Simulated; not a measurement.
# Bi4Nd2Zr2, PBEsol: a self-consistent calculation at fixed positions

Program: an electronic-structure code (development build), plane waves with its own PAW datasets. The cell is a known structure type with other elements put in, at an estimated volume. It was generated, and needn't be a real material.

## Input

Lengths are in Å, energies in eV and positions fractional. Keys for the starting density, mixing and convergence are left out.

```yaml
crystal:
  lattice:
    - [4.623341, 0.0, 0.0]
    - [0.0, 4.623341, 0.0]
    - [0.0, 0.0, 9.868251]
  atoms:
    - { symbol: Bi, position: [0.25, 0.25, 0.81824] }
    - { symbol: Bi, position: [0.75, 0.75, 0.18176] }
    - { symbol: Nd, position: [0.75, 0.75, 0.7625] }
    - { symbol: Nd, position: [0.25, 0.25, 0.2375] }
    - { symbol: Bi, position: [0.75, 0.25, 0.5] }
    - { symbol: Bi, position: [0.25, 0.75, 0.5] }
    - { symbol: Zr, position: [0.75, 0.25, 0.0] }
    - { symbol: Zr, position: [0.25, 0.75, 0.0] }
kpoints:
  mp_grid: { grid: [4, 4, 2], shift: [0.0, 0.0, 0.5] }
magnetization:
  spin_polarized: false
scf:
  occupations: { method: cold, width: 0.0222 }
  lower_state_search: "off"
hamiltonian:
  pseudopotentials: { kind: paw }
  xc: pbesol
basis:
  ecutwfc: 420
```

## Result

- Free energy: -71696.7458 eV per cell, -8962.0932 eV per atom (its zero depends on the PAW datasets)
- Energy extrapolated to zero smearing: -71696.7459 eV per cell
- Valence electrons: 112
- k-points at the start of the run: 6
- Spin: not polarised

Electrons near each atom are the smooth valence density's integral over a sphere (radii in Å: Bi 1.40, Nd 1.40, Zr 1.40). The spheres may overlap, only waves up to 11 Å⁻¹ are summed, and the values aren't ionic charges.

| Atom | Electrons |
|---|---|
| Bi 1 | 13.11 |
| Bi 2 | 13.11 |
| Nd 3 | 11.59 |
| Nd 4 | 11.59 |
| Bi 5 | 12.85 |
| Bi 6 | 12.85 |
| Zr 7 | 10.22 |
| Zr 8 | 10.22 |

Long-wave Fourier components of the smooth valence density, as its integral over the cell times exp(-iG·r), in electrons:

| h k l | d, Å | Re | Im |
|---|---|---|---|
| 0 0 1 | 9.868 | 7.94 | 0.00 |
| 0 0 2 | 4.934 | 5.88 | 0.00 |
| 0 1 1 | 4.187 | 0.98 | 0.00 |
| 0 1 -1 | 4.187 | -0.98 | 0.00 |
| 1 0 1 | 4.187 | 0.98 | 0.00 |
| 1 0 -1 | 4.187 | -0.98 | 0.00 |
| 0 1 2 | 3.374 | 11.0 | 0.00 |
| 0 1 -2 | 3.374 | -11.0 | 0.00 |
| 1 0 2 | 3.374 | 11.0 | 0.00 |
| 1 0 -2 | 3.374 | -11.0 | 0.00 |
| 0 0 3 | 3.289 | -24.2 | 0.00 |
| 1 1 0 | 3.269 | -1.47 | 0.00 |
| 1 -1 0 | 3.269 | 1.47 | 0.00 |
| 1 1 1 | 3.103 | -12.0 | 0.00 |

This state isn't known to be the ground state.
